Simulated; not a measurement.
# F4Cl4Sn4, r2SCAN: a self-consistent calculation at fixed positions

Program: an electronic-structure code (development build), plane waves with its own PAW datasets. The cell matches entry 2107070 of the Crystallography Open Database, at 1.001 times its volume per atom.

## Input

Lengths are in Å, energies in eV and positions fractional. Keys for the starting density, mixing and convergence are left out.

```yaml
crystal:
  lattice:
    - [6.127787, 0.0, 0.0]
    - [0.0, 4.366273, 0.0]
    - [0.0, 0.0, 10.138956]
  atoms:
    - { symbol: F, position: [0.4027, 0.25, 0.5195] }
    - { symbol: F, position: [0.0973, 0.75, 0.0195] }
    - { symbol: F, position: [0.9027, 0.25, 0.9805] }
    - { symbol: F, position: [0.5973, 0.75, 0.4805] }
    - { symbol: Cl, position: [0.3947, 0.25, 0.8638] }
    - { symbol: Cl, position: [0.1053, 0.75, 0.3638] }
    - { symbol: Cl, position: [0.8947, 0.25, 0.6362] }
    - { symbol: Cl, position: [0.6053, 0.75, 0.1362] }
    - { symbol: Sn, position: [0.2122, 0.25, 0.0861] }
    - { symbol: Sn, position: [0.2878, 0.75, 0.5861] }
    - { symbol: Sn, position: [0.7122, 0.25, 0.4139] }
    - { symbol: Sn, position: [0.7878, 0.75, 0.9139] }
kpoints:
  mp_grid: { grid: [3, 4, 2], shift: [0.0, 0.5, 0.5] }
magnetization:
  spin_polarized: false
scf:
  occupations: { method: fermi_dirac, width: 0.0702 }
  lower_state_search: "off"
hamiltonian:
  pseudopotentials: { kind: paw }
  xc: r2scan
basis:
  ecutwfc: 500
```

## Result

- Free energy: -31737.6305 eV per cell, -2644.8025 eV per atom (its zero depends on the PAW datasets)
- Energy extrapolated to zero smearing: -31737.6305 eV per cell
- Valence electrons: 112
- k-points at the start of the run: 4
- Spin: not polarised

Electrons near each atom are the smooth valence density's integral over a sphere (radii in Å: F 0.96, Cl 1.28, Sn 1.40). The spheres may overlap, only waves up to 11 Å⁻¹ are summed, and the values aren't ionic charges.

| Atom | Electrons |
|---|---|
| F 1 | 6.74 |
| F 2 | 6.74 |
| F 3 | 6.74 |
| F 4 | 6.74 |
| Cl 5 | 6.22 |
| Cl 6 | 6.22 |
| Cl 7 | 6.22 |
| Cl 8 | 6.22 |
| Sn 9 | 11.98 |
| Sn 10 | 11.98 |
| Sn 11 | 11.98 |
| Sn 12 | 11.98 |

Long-wave Fourier components of the smooth valence density, as its integral over the cell times exp(-iG·r), in electrons:

| h k l | d, Å | Re | Im |
|---|---|---|---|
| 1 0 1 | 5.244 | 18.3 | 0.00 |
| 1 0 -1 | 5.244 | 18.3 | 0.00 |
| 0 0 2 | 5.069 | 42.4 | 0.00 |
| 0 1 1 | 4.010 | -2.95 | 0.00 |
| 0 1 -1 | 4.010 | 2.95 | 0.00 |
| 1 0 2 | 3.906 | -25.2 | 0.00 |
| 1 0 -2 | 3.906 | 25.2 | 0.00 |
| 1 1 1 | 3.356 | -22.7 | 0.00 |
| 1 1 -1 | 3.356 | -22.7 | 0.00 |
| 1 -1 1 | 3.356 | 22.7 | 0.00 |
| 1 -1 -1 | 3.356 | 22.7 | 0.00 |
| 2 0 0 | 3.064 | -18.5 | 0.00 |
| 1 0 3 | 2.959 | 25.3 | 0.00 |
| 1 0 -3 | 2.959 | 25.3 | 0.00 |

This state isn't known to be the ground state.
